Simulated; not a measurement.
# CoW2B2, PBE: a self-consistent calculation at fixed positions

Program: an electronic-structure code (development build), plane waves with its own PAW datasets. The cell is strained, with displaced atoms. It was generated, and needn't be a real material.

## Input

Lengths are in Å, energies in eV and positions fractional. Keys for the starting density, mixing and convergence are left out.

```yaml
crystal:
  lattice:
    - [-0.001224, 0.002682, 3.244579]
    - [3.650725, -2.356464, 1.619]
    - [3.635175, 2.330461, -1.621726]
  atoms:
    - { symbol: Co, position: [0.001919, 0.002952, 0.992306] }
    - { symbol: W, position: [0.505964, 0.706094, 0.70395] }
    - { symbol: W, position: [0.485546, 0.301675, 0.286028] }
    - { symbol: B, position: [0.823061, 0.682464, 0.298175] }
    - { symbol: B, position: [0.201674, 0.304424, 0.702982] }
kpoints:
  mp_grid: { grid: [7, 5, 5], shift: [0.5, 0.5, 0.0] }
magnetization:
  spin_polarized: false
scf:
  occupations: { method: fermi_dirac, width: 0.0215 }
  lower_state_search: "off"
hamiltonian:
  pseudopotentials: { kind: paw }
  xc: pbe
basis:
  ecutwfc: 420
```

## Result

- Free energy: -26209.5885 eV per cell, -5241.9177 eV per atom (its zero depends on the PAW datasets)
- Energy extrapolated to zero smearing: -26209.5863 eV per cell
- Valence electrons: 51
- k-points at the start of the run: 88
- Spin: not polarised

Electrons near each atom are the smooth valence density's integral over a sphere (radii in Å: Co 1.39, W 1.40, B 1.15). The spheres may overlap, only waves up to 11 Å⁻¹ are summed, and the values aren't ionic charges.

| Atom | Electrons |
|---|---|
| Co 1 | 17.33 |
| W 2 | 12.55 |
| W 3 | 12.57 |
| B 4 | 3.13 |
| B 5 | 3.12 |

Long-wave Fourier components of the smooth valence density, as its integral over the cell times exp(-iG·r), in electrons:

| h k l | d, Å | Re | Im |
|---|---|---|---|
| 0 1 0 | 3.956 | 7.15 | -0.19 |
| 0 0 1 | 3.930 | 8.23 | 0.54 |
| 0 1 1 | 3.643 | 2.26 | 0.45 |
| 1 0 -1 | 2.965 | 14.4 | -0.57 |
| 1 1 0 | 2.963 | 13.2 | -0.27 |
| 1 0 0 | 2.670 | 0.13 | -0.56 |
| 1 1 -1 | 2.666 | -0.10 | -0.60 |
| 0 1 -1 | 2.345 | 19.8 | -1.38 |
| 0 2 1 | 2.163 | 16.4 | -0.06 |
| 1 -1 -1 | 2.159 | 18.0 | -0.36 |
| 1 2 0 | 2.155 | 18.3 | -0.67 |
| 0 1 2 | 2.150 | 16.3 | 1.03 |
| 1 1 1 | 2.149 | 18.3 | 0.43 |
| 1 0 -2 | 2.148 | 17.7 | -1.39 |

This state isn't known to be the ground state.
